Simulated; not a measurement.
# Ta2Se4, PBEsol: a self-consistent calculation at fixed positions

Program: an electronic-structure code (development build), plane waves with its own PAW datasets. The cell is a known structure type with other elements put in, at an estimated volume. It was generated, and needn't be a real material.

## Input

Lengths are in Å, energies in eV and positions fractional. Keys for the starting density, mixing and convergence are left out.

```yaml
crystal:
  lattice:
    - [3.47127, 0.0, 0.0]
    - [-1.735635, 3.006209, 0.0]
    - [0.0, 0.0, 12.646639]
  atoms:
    - { symbol: Ta, position: [0.0, 0.0, 0.25] }
    - { symbol: Ta, position: [0.0, 0.0, 0.75] }
    - { symbol: Se, position: [0.3333, 0.6667, 0.384] }
    - { symbol: Se, position: [0.6666, 0.3333, 0.884] }
    - { symbol: Se, position: [0.3333, 0.6667, 0.116] }
    - { symbol: Se, position: [0.6667, 0.3334, 0.616] }
kpoints:
  mp_grid: { grid: [6, 6, 2], shift: [0.0, 0.0, 0.5] }
magnetization:
  spin_polarized: false
scf:
  occupations: { method: fermi_dirac }
  lower_state_search: "off"
hamiltonian:
  pseudopotentials: { kind: paw }
  xc: pbesol
basis:
  ecutwfc: 420
```

## Result

- Free energy: -41314.8581 eV per cell, -6885.8097 eV per atom (its zero depends on the PAW datasets)
- Energy extrapolated to zero smearing: -41314.7912 eV per cell
- Valence electrons: 90
- k-points at the start of the run: 21
- Spin: not polarised

Electrons near each atom are the smooth valence density's integral over a sphere (radii in Å: Ta 1.40, Se 1.40). The spheres may overlap, only waves up to 11 Å⁻¹ are summed, and the values aren't ionic charges.

| Atom | Electrons |
|---|---|
| Ta 1 | 11.19 |
| Ta 2 | 11.19 |
| Se 3 | 15.10 |
| Se 4 | 15.10 |
| Se 5 | 15.10 |
| Se 6 | 15.10 |

Long-wave Fourier components of the smooth valence density, as its integral over the cell times exp(-iG·r), in electrons:

| h k l | d, Å | Re | Im |
|---|---|---|---|
| 0 0 2 | 6.323 | -15.2 | 0.00 |
| 0 0 4 | 3.162 | -30.1 | 0.00 |
| 0 1 0 | 3.006 | -8.71 | 0.00 |
| 1 0 0 | 3.006 | -8.71 | 0.00 |
| 1 -1 0 | 3.006 | -8.72 | -0.01 |
| 0 1 1 | 2.925 | 24.7 | -0.01 |
| 0 1 -1 | 2.925 | -24.7 | 0.00 |
| 1 0 1 | 2.925 | -24.7 | -0.01 |
| 1 0 -1 | 2.925 | 24.7 | 0.00 |
| 1 -1 1 | 2.925 | 24.7 | 0.01 |
| 1 -1 -1 | 2.925 | -24.7 | -0.01 |
| 0 1 2 | 2.715 | -13.7 | 0.01 |
| 0 1 -2 | 2.715 | -13.7 | -0.01 |
| 1 0 2 | 2.715 | -13.7 | -0.01 |

This state isn't known to be the ground state.
